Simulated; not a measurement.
# ThPd2Ge2, PBE: a self-consistent calculation at fixed positions

Program: an electronic-structure code (development build), plane waves with its own PAW datasets. The cell is strained, with displaced atoms. It was generated, and needn't be a real material.

## Input

Lengths are in Å, energies in eV and positions fractional. Keys for the starting density, mixing and convergence are left out.

```yaml
crystal:
  lattice:
    - [-0.040626, 4.376931, -0.098409]
    - [4.379822, -0.040626, 0.048251]
    - [2.112842, 2.283906, -5.119157]
  atoms:
    - { symbol: Th, position: [0.971283, 0.958018, 0.016075] }
    - { symbol: Pd, position: [0.742721, 0.290799, 0.504795] }
    - { symbol: Pd, position: [0.261118, 0.708424, 0.440892] }
    - { symbol: Ge, position: [0.365819, 0.429009, 0.202854] }
    - { symbol: Ge, position: [0.596584, 0.610688, 0.76047] }
kpoints:
  mp_grid: { grid: [5, 5, 4], shift: [0.5, 0.5, 0.0] }
magnetization:
  spin_polarized: false
scf:
  occupations: { method: fermi_dirac }
  lower_state_search: "off"
hamiltonian:
  pseudopotentials: { kind: paw }
  xc: pbe
basis:
  ecutwfc: 420
```

## Result

- Free energy: -35771.5617 eV per cell, -7154.3123 eV per atom (its zero depends on the PAW datasets)
- Energy extrapolated to zero smearing: -35771.5277 eV per cell
- Valence electrons: 76
- k-points at the start of the run: 51
- Spin: not polarised

Electrons near each atom are the smooth valence density's integral over a sphere (radii in Å: Th 1.40, Pd 1.40, Ge 1.40). The spheres may overlap, only waves up to 11 Å⁻¹ are summed, and the values aren't ionic charges.

| Atom | Electrons |
|---|---|
| Th 1 | 8.47 |
| Pd 2 | 17.45 |
| Pd 3 | 17.65 |
| Ge 4 | 13.70 |
| Ge 5 | 13.30 |

Long-wave Fourier components of the smooth valence density, as its integral over the cell times exp(-iG·r), in electrons:

| h k l | d, Å | Re | Im |
|---|---|---|---|
| 0 0 1 | 5.089 | -17.6 | -5.42 |
| 1 0 1 | 4.085 | -15.0 | -4.25 |
| 0 1 0 | 4.054 | -20.0 | 3.96 |
| 0 1 1 | 3.991 | 2.99 | 3.30 |
| 1 0 0 | 3.954 | -12.3 | -0.85 |
| 1 -1 0 | 3.122 | 0.16 | 4.70 |
| 1 1 1 | 3.067 | 1.50 | -0.07 |
| 1 0 2 | 2.741 | 18.0 | 5.19 |
| 1 -1 1 | 2.719 | 29.5 | 4.85 |
| 0 1 -1 | 2.710 | 10.6 | -0.75 |
| 0 1 2 | 2.654 | 1.29 | -3.10 |
| 1 1 2 | 2.646 | 20.5 | 6.63 |
| 1 0 -1 | 2.624 | 17.1 | -0.18 |
| 1 1 0 | 2.608 | 27.4 | 0.91 |

This state isn't known to be the ground state.
